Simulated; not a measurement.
# Pr2As2Sn2, PBE: a self-consistent calculation at fixed positions

Program: an electronic-structure code (development build), plane waves with its own PAW datasets. The cell is a known structure type with other elements put in, then strained and with its atoms displaced. It was generated, and needn't be a real material.

## Input

Lengths are in Å, energies in eV and positions fractional. Keys for the starting density, mixing and convergence are left out.

```yaml
crystal:
  lattice:
    - [3.999443, 0.002712, -0.002822]
    - [-1.997373, 3.437161, 0.004496]
    - [-0.008833, 0.011152, 12.431904]
  atoms:
    - { symbol: Pr, position: [0.284701, 0.592959, 0.996484] }
    - { symbol: Pr, position: [0.646489, 0.277247, 0.502152] }
    - { symbol: As, position: [0.339109, 0.68205, 0.685687] }
    - { symbol: As, position: [0.648942, 0.249017, 0.173334] }
    - { symbol: Sn, position: [0.947764, 0.993891, 0.26867] }
    - { symbol: Sn, position: [0.940511, 0.988465, 0.767842] }
kpoints:
  mp_grid: { grid: [5, 5, 2], shift: [0.5, 0.0, 0.5] }
magnetization:
  spin_polarized: false
scf:
  occupations: { method: fermi_dirac }
  lower_state_search: "off"
hamiltonian:
  pseudopotentials: { kind: paw }
  xc: pbe
basis:
  ecutwfc: 420
```

## Result

- Free energy: -35628.6809 eV per cell, -5938.1135 eV per atom (its zero depends on the PAW datasets)
- Energy extrapolated to zero smearing: -35628.1520 eV per cell
- Valence electrons: 84
- k-points at the start of the run: 25
- Spin: not polarised

Electrons near each atom are the smooth valence density's integral over a sphere (radii in Å: Pr 1.40, As 1.40, Sn 1.40). The spheres may overlap, only waves up to 11 Å⁻¹ are summed, and the values aren't ionic charges.

| Atom | Electrons |
|---|---|
| Pr 1 | 10.38 |
| Pr 2 | 10.38 |
| As 3 | 14.38 |
| As 4 | 14.37 |
| Sn 5 | 12.41 |
| Sn 6 | 12.45 |

Long-wave Fourier components of the smooth valence density, as its integral over the cell times exp(-iG·r), in electrons:

| h k l | d, Å | Re | Im |
|---|---|---|---|
| 0 0 1 | 12.432 | 0.95 | 0.92 |
| 0 0 2 | 6.216 | -19.7 | -15.1 |
| 0 0 3 | 4.144 | -0.56 | -1.86 |
| 1 0 0 | 3.459 | -0.73 | 4.59 |
| 1 -1 0 | 3.455 | -4.47 | 9.36 |
| 0 1 0 | 3.438 | 7.04 | -2.83 |
| 1 0 -1 | 3.333 | -14.0 | -3.75 |
| 1 0 1 | 3.332 | 17.5 | -3.44 |
| 1 -1 -1 | 3.331 | 14.3 | 1.96 |
| 1 -1 1 | 3.327 | -13.7 | 6.23 |
| 0 1 1 | 3.316 | -21.2 | -3.36 |
| 0 1 -1 | 3.313 | 16.2 | 5.11 |
| 0 0 4 | 3.108 | 22.6 | 12.6 |
| 1 0 -2 | 3.023 | -12.0 | -17.7 |

This state isn't known to be the ground state.
